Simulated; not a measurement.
# Na2P2Mn2, PBE: a self-consistent calculation at fixed positions

Program: an electronic-structure code (development build), plane waves with its own PAW datasets. The cell is a known structure type with other elements put in, at an estimated volume. It was generated, and needn't be a real material.

## Input

Lengths are in Å, energies in eV and positions fractional. Keys for the starting density, mixing and convergence are left out.

```yaml
crystal:
  lattice:
    - [3.884262, 0.0, 0.0]
    - [0.0, 3.884262, 0.0]
    - [0.0, 0.0, 6.986206]
  atoms:
    - { symbol: Na, position: [0.0, 0.5, 0.644] }
    - { symbol: Na, position: [0.5, 0.0, 0.356] }
    - { symbol: P, position: [0.0, 0.5, 0.182] }
    - { symbol: P, position: [0.5, 0.0, 0.818] }
    - { symbol: Mn, position: [0.0, 0.0, 0.0] }
    - { symbol: Mn, position: [0.5, 0.5, 0.0] }
kpoints:
  mp_grid: { grid: [5, 5, 3], shift: [0.5, 0.5, 0.0] }
magnetization:
  spin_polarized: false
scf:
  occupations: { method: fermi_dirac }
  lower_state_search: "off"
hamiltonian:
  pseudopotentials: { kind: paw }
  xc: pbe
basis:
  ecutwfc: 420
```

## Result

- Free energy: -12284.2150 eV per cell, -2047.3692 eV per atom (its zero depends on the PAW datasets)
- Energy extrapolated to zero smearing: -12284.0923 eV per cell
- Valence electrons: 58
- k-points at the start of the run: 12
- Spin: not polarised

Electrons near each atom are the smooth valence density's integral over a sphere (radii in Å: Na 1.40, P 1.39, Mn 1.40). The spheres may overlap, only waves up to 11 Å⁻¹ are summed, and the values aren't ionic charges.

| Atom | Electrons |
|---|---|
| Na 1 | 8.31 |
| Na 2 | 8.31 |
| P 3 | 4.84 |
| P 4 | 4.84 |
| Mn 5 | 14.90 |
| Mn 6 | 14.90 |

Long-wave Fourier components of the smooth valence density, as its integral over the cell times exp(-iG·r), in electrons:

| h k l | d, Å | Re | Im |
|---|---|---|---|
| 0 0 1 | 6.986 | 21.1 | 0.00 |
| 0 0 2 | 3.493 | 16.0 | 0.00 |
| 0 1 1 | 3.395 | 0.00 | -6.81 |
| 0 1 -1 | 3.395 | 0.00 | 6.81 |
| 1 0 1 | 3.395 | 0.00 | 6.81 |
| 1 0 -1 | 3.395 | 0.00 | -6.81 |
| 1 1 0 | 2.747 | 3.91 | 0.00 |
| 1 -1 0 | 2.747 | 3.91 | 0.00 |
| 0 1 2 | 2.597 | 0.00 | 13.9 |
| 0 1 -2 | 2.597 | 0.00 | -13.9 |
| 1 0 2 | 2.597 | 0.00 | -13.9 |
| 1 0 -2 | 2.597 | 0.00 | 13.9 |
| 1 1 1 | 2.556 | 25.4 | 0.00 |
| 1 1 -1 | 2.556 | 25.4 | 0.00 |

This state isn't known to be the ground state.
